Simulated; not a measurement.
# Si3N2Al6, PBE: a self-consistent calculation at fixed positions

Program: an electronic-structure code (development build), plane waves with its own PAW datasets. The cell is a known structure type with other elements put in, at an estimated volume. It was generated, and needn't be a real material.

## Input

Lengths are in Å, energies in eV and positions fractional. Keys for the starting density, mixing and convergence are left out.

```yaml
crystal:
  lattice:
    - [1.753391, 3.036962, 0.0]
    - [-1.753391, 3.036962, 0.0]
    - [0.0, -2.024638, 14.406452]
  atoms:
    - { symbol: Si, position: [0.8641, 0.8641, 0.5923] }
    - { symbol: "N", position: [0.2597, 0.2597, 0.7791] }
    - { symbol: Al, position: [0.9137, 0.9137, 0.7411] }
    - { symbol: "N", position: [0.7406, 0.7406, 0.2218] }
    - { symbol: Al, position: [0.3092, 0.3092, 0.9276] }
    - { symbol: Al, position: [0.8069, 0.8069, 0.4207] }
    - { symbol: Al, position: [0.085, 0.085, 0.255] }
    - { symbol: Si, position: [0.0, 0.0, 0.0] }
    - { symbol: Al, position: [0.1911, 0.1911, 0.5733] }
    - { symbol: Si, position: [0.1351, 0.1351, 0.4053] }
    - { symbol: Al, position: [0.691, 0.691, 0.073] }
kpoints:
  mp_grid: { grid: [6, 6, 2], shift: [0.5, 0.5, 0.5] }
magnetization:
  spin_polarized: false
scf:
  occupations: { method: fermi_dirac }
  lower_state_search: "off"
hamiltonian:
  pseudopotentials: { kind: paw }
  xc: pbe
basis:
  ecutwfc: 420
```

## Result

- Free energy: -5892.5829 eV per cell, -535.6894 eV per atom (its zero depends on the PAW datasets)
- Energy extrapolated to zero smearing: -5892.5479 eV per cell
- Valence electrons: 40
- k-points at the start of the run: 21
- Spin: not polarised

Electrons near each atom are the smooth valence density's integral over a sphere (radii in Å: Si 1.40, N 1.02, Al 1.40). The spheres may overlap, only waves up to 11 Å⁻¹ are summed, and the values aren't ionic charges.

| Atom | Electrons |
|---|---|
| Si 1 | 4.51 |
| N 2 | 4.79 |
| Al 3 | 2.48 |
| N 4 | 4.81 |
| Al 5 | 2.59 |
| Al 6 | 3.27 |
| Al 7 | 2.50 |
| Si 8 | 4.26 |
| Al 9 | 3.27 |
| Si 10 | 4.54 |
| Al 11 | 2.58 |

Long-wave Fourier components of the smooth valence density, as its integral over the cell times exp(-iG·r), in electrons:

| h k l | d, Å | Re | Im |
|---|---|---|---|
| 0 0 1 | 14.406 | -1.02 | -0.15 |
| 0 0 2 | 7.203 | -2.07 | 0.07 |
| 0 0 3 | 4.802 | -0.19 | 0.04 |
| 0 0 4 | 3.602 | 5.69 | -0.13 |
| 0 1 0 | 3.030 | 3.39 | 0.01 |
| 1 1 -1 | 3.030 | 3.40 | -0.01 |
| 1 0 0 | 3.030 | 3.39 | 0.01 |
| 0 1 -1 | 3.007 | -7.19 | 0.00 |
| 1 1 0 | 3.007 | -7.20 | 0.00 |
| 1 0 -1 | 3.007 | -7.19 | 0.00 |
| 0 1 1 | 2.924 | 5.13 | -0.05 |
| 1 1 -2 | 2.924 | 5.11 | 0.05 |
| 1 0 1 | 2.924 | 5.13 | -0.05 |
| 0 0 5 | 2.881 | 8.61 | 0.06 |

This state isn't known to be the ground state.
